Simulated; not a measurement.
# Cs2Ag2S8Be, a composed functional: a self-consistent calculation at fixed positions

Program: an electronic-structure code (development build), plane waves with its own PAW datasets. The cell is a crystal's, with a point defect. It was generated, and needn't be a real material.

## Input

Lengths are in Å, energies in eV and positions fractional. Keys for the starting density, mixing and convergence are left out.

```yaml
crystal:
  lattice:
    - [5.554403, -0.013134, 0.045434]
    - [-2.590319, 6.921706, -0.001428]
    - [-1.054178, -2.982196, 8.810044]
  atoms:
    - { symbol: Cs, position: [0.38102, 0.668573, 0.260214] }
    - { symbol: Cs, position: [0.623843, 0.37073, 0.748274] }
    - { symbol: Ag, position: [0.258443, 0.010218, 0.019513] }
    - { symbol: Ag, position: [0.755441, 0.011522, 0.007031] }
    - { symbol: S, position: [0.025994, 0.10442, 0.819138] }
    - { symbol: S, position: [0.982572, 0.914772, 0.204455] }
    - { symbol: S, position: [0.69736, 0.284906, 0.13037] }
    - { symbol: S, position: [0.313524, 0.745292, 0.868183] }
    - { symbol: S, position: [0.083465, 0.194496, 0.357031] }
    - { symbol: S, position: [0.94199, 0.802011, 0.617648] }
    - { symbol: S, position: [0.733495, 0.265849, 0.37095] }
    - { symbol: S, position: [0.276145, 0.755897, 0.645305] }
    - { symbol: Be, position: [0.981533, 0.124191, 0.536866] }
kpoints:
  mp_grid: { grid: [4, 3, 2], shift: [0.5, 0.5, 0.5] }
magnetization:
  spin_polarized: false
scf:
  occupations: { method: gaussian, width: 0.0259 }
  lower_state_search: "off"
hamiltonian:
  pseudopotentials: { kind: paw }
  xc:
    exchange: { pbe: { weight: 1.0, kappa: 0.456, mu: 0.273 } }
    correlation: lda
basis:
  ecutwfc: 420
```

## Result

- Free energy: -34344.5084 eV per cell, -2641.8853 eV per atom (its zero depends on the PAW datasets)
- Energy extrapolated to zero smearing: -34344.5082 eV per cell
- Valence electrons: 106
- k-points at the start of the run: 12
- Spin: not polarised

Electrons near each atom are the smooth valence density's integral over a sphere (radii in Å: Cs 1.40, Ag 1.40, S 1.32, Be 1.31). The spheres may overlap, only waves up to 11 Å⁻¹ are summed, and the values aren't ionic charges.

| Atom | Electrons |
|---|---|
| Cs 1 | 6.69 |
| Cs 2 | 6.69 |
| Ag 3 | 18.38 |
| Ag 4 | 18.42 |
| S 5 | 5.29 |
| S 6 | 5.55 |
| S 7 | 5.52 |
| S 8 | 5.59 |
| S 9 | 5.65 |
| S 10 | 5.43 |
| S 11 | 5.31 |
| S 12 | 5.57 |
| Be 13 | 1.70 |

Long-wave Fourier components of the smooth valence density, as its integral over the cell times exp(-iG·r), in electrons:

| h k l | d, Å | Re | Im |
|---|---|---|---|
| 0 0 1 | 8.827 | 30.5 | -3.06 |
| 0 1 0 | 6.557 | 37.4 | -2.85 |
| 0 1 -1 | 6.311 | 38.9 | 1.10 |
| 1 -1 0 | 5.107 | -3.77 | -0.42 |
| 1 0 0 | 5.074 | 4.99 | -0.24 |
| 1 0 -1 | 4.879 | -6.64 | 0.27 |
| 0 1 1 | 4.609 | 25.8 | -5.44 |
| 1 -1 1 | 4.479 | 3.75 | -0.16 |
| 0 0 2 | 4.413 | 12.5 | -3.99 |
| 1 -1 -1 | 4.365 | -7.24 | 0.21 |
| 0 1 -2 | 4.359 | 22.7 | 1.47 |
| 1 0 1 | 4.038 | -2.27 | -0.48 |
| 1 0 -2 | 3.757 | -0.32 | 1.81 |
| 1 1 -1 | 3.580 | 2.58 | -0.77 |

This state isn't known to be the ground state.
